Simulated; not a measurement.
# Lu6Sb2Fe, PBE with spin-orbit coupling: a self-consistent calculation at fixed positions

Program: an electronic-structure code (development build), plane waves with its own PAW datasets. The cell is strained, with displaced atoms. It was generated, and needn't be a real material.

## Input

Lengths are in Å, energies in eV and positions fractional. Keys for the starting density, mixing and convergence are left out.

```yaml
crystal:
  lattice:
    - [8.235245, -0.036779, 0.006721]
    - [-4.149474, 7.04366, 0.11284]
    - [0.003462, 0.069115, 4.223317]
  atoms:
    - { symbol: Lu, position: [0.578926, 0.981906, 0.556959] }
    - { symbol: Lu, position: [0.383293, 0.391868, 0.469502] }
    - { symbol: Lu, position: [0.005657, 0.591173, 0.488014] }
    - { symbol: Sb, position: [0.296901, 0.66839, 0.01272] }
    - { symbol: Sb, position: [0.653231, 0.327822, 0.040382] }
    - { symbol: Lu, position: [0.258915, 0.038567, 0.998026] }
    - { symbol: Lu, position: [0.757608, 0.776437, 0.991573] }
    - { symbol: Lu, position: [0.032406, 0.233536, 0.00647] }
    - { symbol: Fe, position: [0.013977, 0.031378, 0.451276] }
kpoints:
  mp_grid: { grid: [3, 3, 4], shift: [0.0, 0.5, 0.5] }
magnetization:
  noncollinear: true
  spin_orbit: true
scf:
  occupations: { method: fermi_dirac, width: 0.076 }
hamiltonian:
  pseudopotentials: { kind: paw_fr }
  xc: pbe
basis:
  ecutwfc: 420
```

## Result

- Free energy: -105955.0226 eV per cell, -11772.7803 eV per atom (its zero depends on the PAW datasets)
- Energy extrapolated to zero smearing: -105954.9443 eV per cell
- Valence electrons: 196
- k-points at the start of the run: 18
- Spin: spinor wavefunctions, with every site's spin moment under 0.01 μB

Electrons near each atom are the smooth valence density's integral over a sphere (radii in Å: Lu 1.40, Sb 1.40, Fe 1.40). The spheres may overlap, only waves up to 11 Å⁻¹ are summed, and the values aren't ionic charges.

| Atom | Electrons |
|---|---|
| Lu 1 | 22.73 |
| Lu 2 | 22.82 |
| Lu 3 | 22.74 |
| Sb 4 | 13.28 |
| Sb 5 | 13.22 |
| Lu 6 | 22.95 |
| Lu 7 | 22.79 |
| Lu 8 | 23.07 |
| Fe 9 | 15.67 |

Long-wave Fourier components of the smooth valence density, as its integral over the cell times exp(-iG·r), in electrons:

| h k l | d, Å | Re | Im |
|---|---|---|---|
| 1 -1 0 | 7.132 | 18.0 | 4.07 |
| 1 0 0 | 7.076 | 11.5 | -13.1 |
| 0 1 0 | 7.022 | 16.1 | -8.27 |
| 0 0 1 | 4.222 | 11.0 | -5.67 |
| 2 -1 0 | 4.117 | 0.16 | 0.02 |
| 1 -2 0 | 4.086 | 7.85 | 20.4 |
| 1 1 0 | 4.054 | -24.4 | 3.70 |
| 0 1 1 | 3.672 | 8.36 | 5.93 |
| 1 -1 -1 | 3.657 | 21.4 | 6.52 |
| 1 0 1 | 3.655 | 2.68 | -7.28 |
| 1 -1 1 | 3.609 | 11.7 | -11.7 |
| 1 0 -1 | 3.597 | 13.7 | 7.63 |
| 0 1 -1 | 3.567 | 20.7 | -11.5 |
| 2 -2 0 | 3.566 | 25.2 | 10.2 |

A later search on this cell and these settings reached a state 2.3 meV per atom lower, so the state above isn't the ground state.
